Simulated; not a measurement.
# HgY, r2SCAN: a self-consistent calculation at fixed positions

Program: an electronic-structure code (development build), plane waves with its own PAW datasets. The cell is a known structure type with other elements put in, at an estimated volume. It was generated, and needn't be a real material.

## Input

Lengths are in Å, energies in eV and positions fractional. Keys for the starting density, mixing and convergence are left out.

```yaml
crystal:
  lattice:
    - [3.812787, 0.0, 0.0]
    - [0.0, 3.812787, 0.0]
    - [0.0, 0.0, 3.812787]
  atoms:
    - { symbol: Hg, position: [0.0, 0.0, 0.0] }
    - { symbol: "Y", position: [0.5, 0.5, 0.5] }
kpoints:
  mp_grid: { grid: [5, 5, 5], shift: [0.5, 0.5, 0.5] }
magnetization:
  spin_polarized: false
scf:
  occupations: { method: fermi_dirac, width: 0.0136 }
  lower_state_search: "off"
hamiltonian:
  pseudopotentials: { kind: paw }
  xc: r2scan
basis:
  ecutwfc: 500
```

## Result

- Free energy: -17688.6896 eV per cell, -8844.3448 eV per atom (its zero depends on the PAW datasets)
- Energy extrapolated to zero smearing: -17688.6878 eV per cell
- Valence electrons: 31
- k-points at the start of the run: 10
- Spin: not polarised

Electrons near each atom are the smooth valence density's integral over a sphere (radii in Å: Hg 1.40, Y 1.40). The spheres may overlap, only waves up to 11 Å⁻¹ are summed, and the values aren't ionic charges.

| Atom | Electrons |
|---|---|
| Hg 1 | 18.65 |
| Y 2 | 8.68 |

Long-wave Fourier components of the smooth valence density, as its integral over the cell times exp(-iG·r), in electrons:

| h k l | d, Å | Re | Im |
|---|---|---|---|
| 0 0 1 | 3.813 | 8.31 | 0.00 |
| 0 1 0 | 3.813 | 8.31 | 0.00 |
| 1 0 0 | 3.813 | 8.31 | 0.00 |
| 0 1 1 | 2.696 | 15.8 | 0.00 |
| 0 1 -1 | 2.696 | 15.8 | 0.00 |
| 1 0 1 | 2.696 | 15.8 | 0.00 |
| 1 0 -1 | 2.696 | 15.8 | 0.00 |
| 1 1 0 | 2.696 | 15.8 | 0.00 |
| 1 -1 0 | 2.696 | 15.8 | 0.00 |
| 1 1 1 | 2.201 | 5.34 | 0.00 |
| 1 1 -1 | 2.201 | 5.34 | 0.00 |
| 1 -1 1 | 2.201 | 5.34 | 0.00 |
| 1 -1 -1 | 2.201 | 5.34 | 0.00 |
| 0 0 2 | 1.906 | 9.70 | 0.00 |

This state isn't known to be the ground state.
